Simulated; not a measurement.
# PtSbMn, PBE: a self-consistent calculation at fixed positions

Program: an electronic-structure code (development build), plane waves with its own PAW datasets. The cell matches entry 1538786 of the Crystallography Open Database, at 1.036 times its volume per atom.

## Input

Lengths are in Å, energies in eV and positions fractional. Keys for the starting density, mixing and convergence are left out.

```yaml
crystal:
  lattice:
    - [0.0, 3.136757, 3.136757]
    - [3.136757, 0.0, 3.136757]
    - [3.136757, 3.136757, 0.0]
  atoms:
    - { symbol: Pt, position: [0.25, 0.25, 0.25] }
    - { symbol: Sb, position: [0.0, 0.0, 0.0] }
    - { symbol: Mn, position: [0.5, 0.5, 0.5] }
kpoints:
  mp_grid: { grid: [5, 5, 5], shift: [0.0, 0.0, 0.0] }
magnetization:
  spin_polarized: false
scf:
  occupations: { method: fermi_dirac }
  lower_state_search: "off"
hamiltonian:
  pseudopotentials: { kind: paw }
  xc: pbe
basis:
  ecutwfc: 420
```

## Result

- Free energy: -22905.3047 eV per cell, -7635.1016 eV per atom (its zero depends on the PAW datasets)
- Energy extrapolated to zero smearing: -22905.1472 eV per cell
- Valence electrons: 48
- k-points at the start of the run: 10
- Spin: not polarised

Electrons near each atom are the smooth valence density's integral over a sphere (radii in Å: Pt 1.40, Sb 1.40, Mn 1.40). The spheres may overlap, only waves up to 11 Å⁻¹ are summed, and the values aren't ionic charges.

| Atom | Electrons |
|---|---|
| Pt 1 | 17.09 |
| Sb 2 | 13.14 |
| Mn 3 | 14.20 |

Long-wave Fourier components of the smooth valence density, as its integral over the cell times exp(-iG·r), in electrons:

| h k l | d, Å | Re | Im |
|---|---|---|---|
| 0 1 0 | 3.622 | -1.35 | -12.6 |
| 1 0 0 | 3.622 | -1.35 | -12.6 |
| 1 1 1 | 3.622 | -1.35 | 12.6 |
| 0 0 1 | 3.622 | -1.35 | -12.6 |
| 0 1 1 | 3.137 | 8.53 | 0.00 |
| 1 0 1 | 3.137 | 8.53 | 0.00 |
| 1 1 0 | 3.137 | 8.53 | 0.00 |
| 1 2 1 | 2.218 | 22.4 | 0.00 |
| 2 1 1 | 2.218 | 22.4 | 0.00 |
| 0 1 -1 | 2.218 | 22.4 | 0.00 |
| 1 0 -1 | 2.218 | 22.4 | 0.00 |
| 1 1 2 | 2.218 | 22.4 | 0.00 |
| 1 -1 0 | 2.218 | 22.4 | 0.00 |
| 0 2 1 | 1.891 | -1.65 | 5.63 |

This state isn't known to be the ground state.
